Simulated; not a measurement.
# Be4Li4P4, LDA: a self-consistent calculation at fixed positions

Program: an electronic-structure code (development build), plane waves with its own PAW datasets. The cell is a known structure type with other elements put in, at an estimated volume, with no exact symmetry. It was generated, and needn't be a real material.

## Input

Lengths are in Å, energies in eV and positions fractional. Keys for the starting density, mixing and convergence are left out.

```yaml
crystal:
  lattice:
    - [3.65126212, -0.0252784, -6.08413358]
    - [-0.02348631, 3.63918876, 0.00107404]
    - [3.67165373, -0.02169523, 6.09636168]
  atoms:
    - { symbol: Be, position: [0.976165, 0.035314, 0.948686] }
    - { symbol: Be, position: [0.542148, 0.013848, 0.528434] }
    - { symbol: Be, position: [0.256299, 0.446313, 0.206349] }
    - { symbol: Be, position: [0.774155, 0.605692, 0.748442] }
    - { symbol: Li, position: [0.425924, 0.059104, 0.076037] }
    - { symbol: Li, position: [0.898369, 0.082478, 0.568105] }
    - { symbol: Li, position: [0.398438, 0.470715, 0.725416] }
    - { symbol: Li, position: [0.834974, 0.569506, 0.145216] }
    - { symbol: P, position: [0.175587, 0.960319, 0.391664] }
    - { symbol: P, position: [0.611395, 0.925414, 0.858063] }
    - { symbol: P, position: [0.121948, 0.529214, 0.9021] }
    - { symbol: P, position: [0.616442, 0.518082, 0.400071] }
kpoints:
  mp_grid: { grid: [3, 5, 3], shift: [0.5, 0.0, 0.0] }
magnetization:
  spin_polarized: false
scf:
  occupations: { method: fermi_dirac }
hamiltonian:
  pseudopotentials: { kind: paw }
  xc: lda
basis:
  ecutwfc: 420
```

## Result

- Free energy: -4067.5613 eV per cell, -338.9634 eV per atom (its zero depends on the PAW datasets)
- Energy extrapolated to zero smearing: -4067.5347 eV per cell
- Valence electrons: 40
- k-points at the start of the run: 23
- Spin: not polarised

Electrons near each atom are the smooth valence density's integral over a sphere (radii in Å: Be 1.31, Li 1.40, P 1.39). The spheres may overlap, only waves up to 11 Å⁻¹ are summed, and the values aren't ionic charges.

| Atom | Electrons |
|---|---|
| Be 1 | 2.07 |
| Be 2 | 2.26 |
| Be 3 | 2.22 |
| Be 4 | 2.38 |
| Li 5 | 2.81 |
| Li 6 | 2.88 |
| Li 7 | 3.11 |
| Li 8 | 2.80 |
| P 9 | 4.38 |
| P 10 | 4.80 |
| P 11 | 4.85 |
| P 12 | 4.73 |

Long-wave Fourier components of the smooth valence density, as the integral over the cell of the density times exp(-iG·r), in electrons:

| h k l | d, Å | Re | Im |
|---|---|---|---|
| 0 0 1 | 6.285 | 0.78 | 1.71 |
| 1 0 0 | 6.266 | -2.12 | 0.55 |
| 1 0 -1 | 6.090 | 3.46 | -0.55 |
| 1 0 1 | 3.661 | -0.50 | -1.83 |
| 0 1 0 | 3.639 | -0.34 | 1.33 |
| 1 0 -2 | 3.556 | 0.13 | 0.69 |
| 2 0 -1 | 3.546 | 1.01 | -1.56 |
| 0 1 -1 | 3.164 | -1.29 | 1.02 |
| 1 -1 0 | 3.163 | 1.20 | -0.42 |
| 0 0 2 | 3.143 | 1.27 | 2.21 |
| 0 1 1 | 3.135 | -1.29 | 1.03 |
| 2 0 0 | 3.133 | 0.67 | -0.75 |
| 1 1 0 | 3.131 | -1.45 | -0.19 |
| 1 -1 -1 | 3.125 | 2.27 | 0.56 |

This state isn't known to be the ground state.
